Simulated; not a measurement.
# Li2S2, HSE06: a self-consistent calculation at fixed positions

Program: an electronic-structure code (development build), plane waves with its own PAW datasets. The cell is a known structure type with other elements put in, at an estimated volume. It was generated, and needn't be a real material.

## Input

Lengths are in Å, energies in eV and positions fractional. Keys for the starting density, mixing and convergence are left out.

```yaml
crystal:
  lattice:
    - [3.479672, 0.0, 0.0]
    - [-1.739836, 3.013489, 0.0]
    - [0.0, 0.0, 5.806855]
  atoms:
    - { symbol: Li, position: [0.0, 0.0, 0.0] }
    - { symbol: Li, position: [0.0, 0.0, 0.5] }
    - { symbol: S, position: [0.33333, 0.66667, 0.25] }
    - { symbol: S, position: [0.66666, 0.33333, 0.75] }
kpoints:
  mp_grid: { grid: [4, 4, 2], shift: [0, 0, 0] }
magnetization:
  spin_polarized: false
scf:
  occupations: { method: fermi_dirac }
hamiltonian:
  pseudopotentials: { kind: paw }
  xc: hse06
basis:
  ecutwfc: 420
```

## Result

The hybrid ran on the mesh above. Its free energy and density were then corrected to a 6×6×3 mesh, by adding the change that a PBE run showed between the two meshes.

- Free energy: -2216.1631 eV per cell, -554.0408 eV per atom (its zero depends on the PAW datasets)
- Valence electrons: 18
- k-points at the start of the run: 8
- Spin: not polarised

Electrons near each atom are the smooth valence density's integral over a sphere (radii in Å: Li 1.40, S 1.32). The spheres may overlap, only waves up to 11 Å⁻¹ are summed, and the values aren't ionic charges.

| Atom | Electrons |
|---|---|
| Li 1 | 3.04 |
| Li 2 | 3.04 |
| S 3 | 5.11 |
| S 4 | 5.11 |

Long-wave Fourier components of the smooth valence density, as its integral over the cell times exp(-iG·r), in electrons:

| h k l | d, Å | Re | Im |
|---|---|---|---|
| 0 1 0 | 3.014 | 1.12 | 0.00 |
| 1 0 0 | 3.014 | 1.12 | 0.00 |
| 1 -1 0 | 3.014 | 1.12 | 0.00 |
| 0 0 2 | 2.903 | -1.17 | 0.00 |
| 0 1 1 | 2.675 | 3.53 | 0.00 |
| 0 1 -1 | 2.675 | -3.53 | 0.00 |
| 1 0 1 | 2.675 | -3.53 | 0.00 |
| 1 0 -1 | 2.675 | 3.53 | 0.00 |
| 1 -1 1 | 2.675 | 3.53 | 0.00 |
| 1 -1 -1 | 2.675 | -3.53 | 0.00 |
| 0 1 2 | 2.091 | 3.96 | 0.00 |
| 0 1 -2 | 2.091 | 3.96 | 0.00 |
| 1 0 2 | 2.091 | 3.96 | 0.00 |
| 1 0 -2 | 2.091 | 3.96 | 0.00 |

This state isn't known to be the ground state.
